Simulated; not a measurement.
# Sm2Sn6, PBE: a self-consistent calculation at fixed positions

Program: an electronic-structure code (development build), plane waves with its own PAW datasets. The cell matches entry 1541118 of the Crystallography Open Database, at 0.992 times its volume per atom.

## Input

Lengths are in Å, energies in eV and positions fractional. Keys for the starting density, mixing and convergence are left out.

```yaml
crystal:
  lattice:
    - [4.66420579, 0.0, 0.0]
    - [0.0, 4.66420579, 0.0]
    - [0.0, 0.0, 9.32841158]
  atoms:
    - { symbol: Sm, position: [0.0, 0.0, 0.0], spin: 5.0 }
    - { symbol: Sm, position: [0.0, 0.0, 0.5], spin: -5.0 }
    - { symbol: Sn, position: [0.0, 0.5, 0.25] }
    - { symbol: Sn, position: [0.0, 0.5, 0.75] }
    - { symbol: Sn, position: [0.5, 0.0, 0.25] }
    - { symbol: Sn, position: [0.5, 0.0, 0.75] }
    - { symbol: Sn, position: [0.5, 0.5, 0.0] }
    - { symbol: Sn, position: [0.5, 0.5, 0.5] }
kpoints:
  mp_grid: { grid: [4, 4, 2], shift: [0.5, 0.5, 0.0] }
magnetization:
  spin_polarized: true
scf:
  occupations: { method: fermi_dirac }
hamiltonian:
  pseudopotentials: { kind: paw }
  xc: pbe
basis:
  ecutwfc: 420
```

## Result

- Free energy: -52638.5386 eV per cell, -6579.8173 eV per atom (its zero depends on the PAW datasets)
- Energy extrapolated to zero smearing: -52638.2835 eV per cell
- Valence electrons: 116
- k-points at the start of the run: 6
- Spin: collinear
- Total spin moment of the cell: about 0.0 μB

Electrons near each atom are the smooth valence density's integral over a sphere (radii in Å: Sm 1.40, Sn 1.40). The spheres may overlap, only waves up to 11 Å⁻¹ are summed, and the values aren't ionic charges. The spin moments are the program's own, from other spheres that don't overlap.

| Atom | Electrons | Spin moment, μB |
|---|---|---|
| Sm 1 | 13.83 | 5.65 |
| Sm 2 | 13.83 | -5.65 |
| Sn 3 | 12.24 | 0.00 |
| Sn 4 | 12.24 | 0.00 |
| Sn 5 | 12.24 | 0.00 |
| Sn 6 | 12.24 | 0.00 |
| Sn 7 | 12.25 | -0.01 |
| Sn 8 | 12.25 | 0.01 |

Long-wave Fourier components of the smooth valence density, as its integral over the cell times exp(-iG·r), in electrons:

| h k l | d, Å | Re | Im |
|---|---|---|---|
| 0 0 2 | 4.664 | 2.34 | 0.00 |
| 0 1 0 | 4.664 | 2.33 | 0.00 |
| 1 0 0 | 4.664 | 2.33 | 0.00 |
| 0 1 2 | 3.298 | 1.28 | 0.00 |
| 0 1 -2 | 3.298 | 1.28 | 0.00 |
| 1 0 2 | 3.298 | 1.28 | 0.00 |
| 1 0 -2 | 3.298 | 1.28 | 0.00 |
| 1 1 0 | 3.298 | 1.32 | 0.00 |
| 1 -1 0 | 3.298 | 1.32 | 0.00 |
| 1 1 2 | 2.693 | 59.7 | 0.00 |
| 1 1 -2 | 2.693 | 59.7 | 0.00 |
| 1 -1 2 | 2.693 | 59.7 | 0.00 |
| 1 -1 -2 | 2.693 | 59.7 | 0.00 |
| 0 0 4 | 2.332 | 50.8 | 0.00 |

This state isn't known to be the ground state. An open f shell has many self-consistent states, and a run often ends in a higher one.
